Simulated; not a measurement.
# Ni2S2Tl, PBE: a self-consistent calculation at fixed positions

Program: an electronic-structure code (development build), plane waves with its own PAW datasets. The cell matches entry 1538745 of the Crystallography Open Database, at 1.011 times its volume per atom.

## Input

Lengths are in Å, energies in eV and positions fractional. Keys for the starting density, mixing and convergence are left out.

```yaml
crystal:
  lattice:
    - [0.0, 3.806077, 0.0]
    - [3.806077, 0.0, 0.0]
    - [1.903039, 1.903039, -6.408704]
  atoms:
    - { symbol: Ni, position: [0.75, 0.25, 0.5] }
    - { symbol: Ni, position: [0.25, 0.75, 0.5] }
    - { symbol: S, position: [0.36, 0.36, 0.28] }
    - { symbol: S, position: [0.64, 0.64, 0.72] }
    - { symbol: Tl, position: [0.0, 0.0, 0.0] }
kpoints:
  mp_grid: { grid: [5, 5, 3], shift: [0.5, 0.5, 0.5] }
magnetization:
  spin_polarized: false
scf:
  occupations: { method: fermi_dirac }
  lower_state_search: "off"
hamiltonian:
  pseudopotentials: { kind: paw }
  xc: pbe
basis:
  ecutwfc: 420
```

## Result

- Free energy: -24929.0375 eV per cell, -4985.8075 eV per atom (its zero depends on the PAW datasets)
- Energy extrapolated to zero smearing: -24928.9194 eV per cell
- Valence electrons: 61
- k-points at the start of the run: 24
- Spin: not polarised

Electrons near each atom are the smooth valence density's integral over a sphere (radii in Å: Ni 1.38, S 1.32, Tl 1.40). The spheres may overlap, only waves up to 11 Å⁻¹ are summed, and the values aren't ionic charges.

| Atom | Electrons |
|---|---|
| Ni 1 | 17.66 |
| Ni 2 | 17.66 |
| S 3 | 5.33 |
| S 4 | 5.33 |
| Tl 5 | 11.20 |

Long-wave Fourier components of the smooth valence density, as its integral over the cell times exp(-iG·r), in electrons:

| h k l | d, Å | Re | Im |
|---|---|---|---|
| 0 0 1 | 6.409 | -24.4 | 0.00 |
| 0 1 0 | 3.649 | 3.89 | 0.00 |
| 1 0 0 | 3.649 | 3.89 | 0.00 |
| 0 1 1 | 3.649 | 3.89 | 0.00 |
| 1 0 1 | 3.649 | 3.89 | 0.00 |
| 0 0 2 | 3.204 | 30.0 | 0.00 |
| 0 1 2 | 2.842 | 10.6 | 0.00 |
| 0 1 -1 | 2.842 | 10.6 | 0.00 |
| 1 0 2 | 2.842 | 10.6 | 0.00 |
| 1 0 -1 | 2.842 | 10.6 | 0.00 |
| 1 -1 0 | 2.691 | -15.4 | 0.00 |
| 1 1 1 | 2.691 | -15.4 | 0.00 |
| 1 1 0 | 2.481 | 29.3 | 0.00 |
| 1 1 2 | 2.481 | 29.3 | 0.00 |

This state isn't known to be the ground state.
